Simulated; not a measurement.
# La6S8, a composed functional: a self-consistent calculation at fixed positions

Program: an electronic-structure code (development build), plane waves with its own PAW datasets. The cell is a known structure type with other elements put in, at an estimated volume. It was generated, and needn't be a real material.

## Input

Lengths are in Å, energies in eV and positions fractional. Keys for the starting density, mixing and convergence are left out.

```yaml
crystal:
  lattice:
    - [-4.111778, 4.111778, 4.111778]
    - [4.111778, -4.111778, 4.111778]
    - [4.111778, 4.111778, -4.111778]
  atoms:
    - { symbol: La, position: [0.25, 0.625, 0.375] }
    - { symbol: La, position: [0.375, 0.25, 0.625] }
    - { symbol: La, position: [0.75, 0.875, 0.125] }
    - { symbol: La, position: [0.125, 0.75, 0.875] }
    - { symbol: La, position: [0.625, 0.375, 0.25] }
    - { symbol: La, position: [0.875, 0.125, 0.75] }
    - { symbol: S, position: [0.1478, 0.1478, 0.1478] }
    - { symbol: S, position: [0.8522, 0.5, 0.0] }
    - { symbol: S, position: [0.5, 0.0, 0.3522] }
    - { symbol: S, position: [0.0, 0.8522, 0.5] }
    - { symbol: S, position: [0.3522, 0.5, 0.0] }
    - { symbol: S, position: [0.6478, 0.6478, 0.6478] }
    - { symbol: S, position: [0.0, 0.3522, 0.5] }
    - { symbol: S, position: [0.5, 0.0, 0.8522] }
kpoints:
  mp_grid: { grid: [3, 3, 3], shift: [0.5, 0.5, 0.5] }
magnetization:
  spin_polarized: false
scf:
  occupations: { method: fermi_dirac }
  lower_state_search: "off"
hamiltonian:
  pseudopotentials: { kind: paw }
  xc: { exchange: { rpw86: 0.65, b88: 0.35 }, correlation: vwn5 }
basis:
  ecutwfc: 420
```

## Result

- Free energy: -45625.4261 eV per cell, -3258.9590 eV per atom (its zero depends on the PAW datasets)
- Energy extrapolated to zero smearing: -45625.2716 eV per cell
- Valence electrons: 114
- k-points at the start of the run: 4
- Spin: not polarised

Electrons near each atom are the smooth valence density's integral over a sphere (radii in Å: La 1.40, S 1.32). The spheres may overlap, only waves up to 11 Å⁻¹ are summed, and the values aren't ionic charges.

| Atom | Electrons |
|---|---|
| La 1 | 8.42 |
| La 2 | 8.42 |
| La 3 | 8.42 |
| La 4 | 8.42 |
| La 5 | 8.42 |
| La 6 | 8.42 |
| S 7 | 5.68 |
| S 8 | 5.68 |
| S 9 | 5.68 |
| S 10 | 5.68 |
| S 11 | 5.68 |
| S 12 | 5.68 |
| S 13 | 5.68 |
| S 14 | 5.68 |

Long-wave Fourier components of the smooth valence density, as its integral over the cell times exp(-iG·r), in electrons:

| h k l | d, Å | Re | Im |
|---|---|---|---|
| 0 1 1 | 3.357 | 1.35 | 7.44 |
| 0 1 -2 | 3.357 | 1.35 | 7.44 |
| 0 2 -1 | 3.357 | -1.35 | 7.44 |
| 1 0 1 | 3.357 | 1.35 | 7.44 |
| 1 0 -2 | 3.357 | -1.35 | -7.44 |
| 1 1 0 | 3.357 | 1.35 | 7.44 |
| 1 1 -2 | 3.357 | -1.35 | -7.44 |
| 1 -2 0 | 3.357 | 1.35 | 7.44 |
| 1 -2 1 | 3.357 | -1.35 | -7.44 |
| 2 0 -1 | 3.357 | 1.35 | -7.44 |
| 2 -1 0 | 3.357 | -1.35 | 7.44 |
| 2 -1 -1 | 3.357 | -1.35 | 7.44 |
| 0 0 2 | 2.908 | -0.09 | 0.00 |
| 0 2 0 | 2.908 | -0.09 | 0.00 |

This state isn't known to be the ground state.
